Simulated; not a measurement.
# Li3Ta, PBE: a self-consistent calculation at fixed positions

Program: an electronic-structure code (development build), plane waves with its own PAW datasets. The cell is a known structure type with other elements put in, then strained and with its atoms displaced. It was generated, and needn't be a real material.

## Input

Lengths are in Å, energies in eV and positions fractional. Keys for the starting density, mixing and convergence are left out.

```yaml
crystal:
  lattice:
    - [3.718423, -0.018558, 0.041839]
    - [-0.018558, 3.77912, 0.000916]
    - [0.041839, 0.000916, 3.710039]
  atoms:
    - { symbol: Li, position: [0.9399, 0.534823, 0.478946] }
    - { symbol: Li, position: [0.548719, 0.988643, 0.508781] }
    - { symbol: Li, position: [0.561072, 0.516432, 0.014661] }
    - { symbol: Ta, position: [0.010698, 0.013877, 0.967078] }
kpoints:
  mp_grid: { grid: [5, 5, 5], shift: [0.0, 0.5, 0.0] }
magnetization:
  spin_polarized: false
scf:
  occupations: { method: fermi_dirac, width: 0.0348 }
  lower_state_search: "off"
hamiltonian:
  pseudopotentials: { kind: paw }
  xc: pbe
basis:
  ecutwfc: 420
```

## Result

- Free energy: -10541.8674 eV per cell, -2635.4669 eV per atom (its zero depends on the PAW datasets)
- Energy extrapolated to zero smearing: -10541.8575 eV per cell
- Valence electrons: 22
- k-points at the start of the run: 63
- Spin: not polarised

Electrons near each atom are the smooth valence density's integral over a sphere (radii in Å: Li 1.40, Ta 1.40). The spheres may overlap, only waves up to 11 Å⁻¹ are summed, and the values aren't ionic charges.

| Atom | Electrons |
|---|---|
| Li 1 | 3.29 |
| Li 2 | 3.36 |
| Li 3 | 3.31 |
| Ta 4 | 11.09 |

Long-wave Fourier components of the smooth valence density, as its integral over the cell times exp(-iG·r), in electrons:

| h k l | d, Å | Re | Im |
|---|---|---|---|
| 0 1 0 | 3.779 | 6.12 | 0.16 |
| 1 0 0 | 3.718 | 6.07 | 1.77 |
| 0 0 1 | 3.709 | 5.82 | 1.28 |
| 1 -1 0 | 2.663 | 4.13 | -0.69 |
| 1 0 1 | 2.656 | 3.99 | 0.11 |
| 0 1 1 | 2.648 | 3.72 | 0.80 |
| 0 1 -1 | 2.646 | 3.41 | -2.35 |
| 1 1 0 | 2.637 | 3.50 | -1.48 |
| 1 0 -1 | 2.597 | 3.50 | -1.77 |
| 1 -1 1 | 2.180 | 7.91 | 0.72 |
| 1 1 1 | 2.166 | 8.20 | -0.68 |
| 1 -1 -1 | 2.148 | 8.16 | -0.87 |
| 1 1 -1 | 2.133 | 8.01 | -2.28 |
| 0 2 0 | 1.889 | 7.26 | -1.23 |

This state isn't known to be the ground state.
